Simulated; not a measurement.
# O8Rh2Co2, PBE +U: a self-consistent calculation at fixed positions

Program: an electronic-structure code (development build), plane waves with its own PAW datasets. The cell is a known structure type with other elements put in, then strained and with its atoms displaced. It was generated, and needn't be a real material.

## Input

Lengths are in Å, energies in eV and positions fractional. Keys for the starting density, mixing and convergence are left out.

```yaml
crystal:
  lattice:
    - [4.391399, 0.009364, 0.008075]
    - [0.011195, 5.262686, 0.001833]
    - [-0.107988, 0.001388, 4.68655]
  atoms:
    - { symbol: O, position: [0.232375, 0.121938, 0.615497] }
    - { symbol: O, position: [0.75525, 0.125358, 0.92658] }
    - { symbol: O, position: [0.759243, 0.870985, 0.390476] }
    - { symbol: O, position: [0.269596, 0.889893, 0.094458] }
    - { symbol: O, position: [0.294993, 0.401048, 0.063957] }
    - { symbol: O, position: [0.722424, 0.413138, 0.438295] }
    - { symbol: O, position: [0.72807, 0.600739, 0.93245] }
    - { symbol: O, position: [0.300374, 0.60397, 0.558576] }
    - { symbol: Rh, position: [0.49987, 0.677292, 0.265103] }
    - { symbol: Rh, position: [0.491586, 0.323922, 0.740799] }
    - { symbol: Co, position: [0.98465, 0.190469, 0.244332] }
    - { symbol: Co, position: [0.982181, 0.802413, 0.748353] }
kpoints:
  mp_grid: { grid: [4, 4, 4], shift: [0.5, 0.0, 0.0] }
magnetization:
  spin_polarized: true
scf:
  occupations: { method: fermi_dirac }
hamiltonian:
  pseudopotentials: { kind: paw }
  xc: pbe
  hubbard: { projectors: atomic, sites: [{ species: Co, l: d, u_eff: 6.18 }] }
basis:
  ecutwfc: 420
```

## Result

- Free energy: -27574.8491 eV per cell, -2297.9041 eV per atom (its zero depends on the PAW datasets)
- Energy extrapolated to zero smearing: -27574.7323 eV per cell
- Valence electrons: 116
- k-points at the start of the run: 32
- Spin: collinear
- Total spin moment of the cell: about 3.9 μB

Electrons near each atom are the smooth valence density's integral over a sphere (radii in Å: O 0.95, Rh 1.40, Co 1.39). The spheres may overlap, only waves up to 11 Å⁻¹ are summed, and the values aren't ionic charges. The spin moments are the program's own, from other spheres that don't overlap.

| Atom | Electrons | Spin moment, μB |
|---|---|---|
| O 1 | 5.88 | -0.10 |
| O 2 | 5.81 | -0.05 |
| O 3 | 5.96 | -0.04 |
| O 4 | 5.82 | -0.13 |
| O 5 | 5.85 | -0.04 |
| O 6 | 5.90 | -0.03 |
| O 7 | 5.84 | -0.03 |
| O 8 | 5.97 | -0.04 |
| Rh 9 | 19.26 | -0.24 |
| Rh 10 | 18.67 | -0.20 |
| Co 11 | 17.26 | 2.26 |
| Co 12 | 17.19 | 2.26 |

Long-wave Fourier components of the smooth valence density, as its integral over the cell times exp(-iG·r), in electrons:

| h k l | d, Å | Re | Im |
|---|---|---|---|
| 0 1 0 | 5.263 | -4.30 | 0.57 |
| 0 0 1 | 4.687 | -0.65 | -0.37 |
| 1 0 0 | 4.390 | -2.03 | 2.73 |
| 0 1 1 | 3.501 | 1.33 | -2.96 |
| 0 1 -1 | 3.499 | 2.94 | -1.14 |
| 1 1 0 | 3.378 | 21.3 | -0.31 |
| 1 -1 0 | 3.364 | 24.0 | 0.85 |
| 1 0 -1 | 3.239 | 0.04 | -0.32 |
| 1 0 1 | 3.171 | 2.72 | 0.78 |
| 1 1 -1 | 2.761 | 37.2 | 3.64 |
| 1 -1 -1 | 2.755 | -41.2 | -2.87 |
| 1 1 1 | 2.720 | -38.0 | -2.49 |
| 1 -1 1 | 2.712 | 36.5 | 2.91 |
| 0 2 0 | 2.631 | -22.8 | -1.11 |

This state isn't known to be the ground state.
